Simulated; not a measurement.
# PtP6Ag, PBE: a self-consistent calculation at fixed positions

Program: an electronic-structure code (development build), plane waves with its own PAW datasets. The cell is a known structure type with other elements put in, then strained and with its atoms displaced. It was generated, and needn't be a real material.

## Input

Lengths are in Å, energies in eV and positions fractional. Keys for the starting density, mixing and convergence are left out.

```yaml
crystal:
  lattice:
    - [2.820617, 4.679397, 0.144093]
    - [-2.921134, 4.737431, 0.087178]
    - [0.086153, -3.015428, 5.118728]
  atoms:
    - { symbol: Pt, position: [0.008694, 0.014059, 0.007859] }
    - { symbol: P, position: [0.244433, 0.668384, 0.737379] }
    - { symbol: P, position: [0.872441, 0.252931, 0.731022] }
    - { symbol: P, position: [0.605283, 0.873384, 0.743277] }
    - { symbol: P, position: [0.749717, 0.329395, 0.23961] }
    - { symbol: P, position: [0.172686, 0.720805, 0.270964] }
    - { symbol: P, position: [0.332919, 0.130503, 0.209116] }
    - { symbol: Ag, position: [0.506485, 0.499366, 0.51851] }
kpoints:
  mp_grid: { grid: [4, 4, 4], shift: [0.0, 0.0, 0.0] }
magnetization:
  spin_polarized: false
scf:
  occupations: { method: fermi_dirac }
  lower_state_search: "off"
hamiltonian:
  pseudopotentials: { kind: paw }
  xc: pbe
basis:
  ecutwfc: 420
```

## Result

- Free energy: -24631.1292 eV per cell, -3078.8911 eV per atom (its zero depends on the PAW datasets)
- Energy extrapolated to zero smearing: -24631.0380 eV per cell
- Valence electrons: 67
- k-points at the start of the run: 36
- Spin: not polarised

Electrons near each atom are the smooth valence density's integral over a sphere (radii in Å: Pt 1.40, P 1.39, Ag 1.40). The spheres may overlap, only waves up to 11 Å⁻¹ are summed, and the values aren't ionic charges.

| Atom | Electrons |
|---|---|
| Pt 1 | 18.39 |
| P 2 | 5.45 |
| P 3 | 4.90 |
| P 4 | 4.73 |
| P 5 | 5.19 |
| P 6 | 4.81 |
| P 7 | 5.51 |
| Ag 8 | 19.82 |

Long-wave Fourier components of the smooth valence density, as its integral over the cell times exp(-iG·r), in electrons:

| h k l | d, Å | Re | Im |
|---|---|---|---|
| 0 0 1 | 5.190 | -1.42 | 1.28 |
| 0 1 0 | 4.726 | -0.76 | -1.48 |
| 1 0 0 | 4.691 | -1.66 | -1.49 |
| 1 1 -1 | 4.443 | -3.40 | -2.41 |
| 0 1 -1 | 4.161 | 32.2 | -0.31 |
| 1 1 0 | 4.115 | 31.6 | -3.63 |
| 1 0 -1 | 4.042 | 30.2 | 0.96 |
| 1 0 1 | 3.102 | 21.4 | -3.40 |
| 0 1 1 | 3.071 | 21.7 | -3.30 |
| 1 1 -2 | 2.930 | 21.2 | 2.00 |
| 1 -1 0 | 2.870 | 17.3 | 0.45 |
| 1 2 -1 | 2.777 | 19.3 | -1.07 |
| 2 1 -1 | 2.727 | 17.3 | -1.46 |
| 1 1 1 | 2.657 | -2.06 | -0.53 |

This state isn't known to be the ground state.
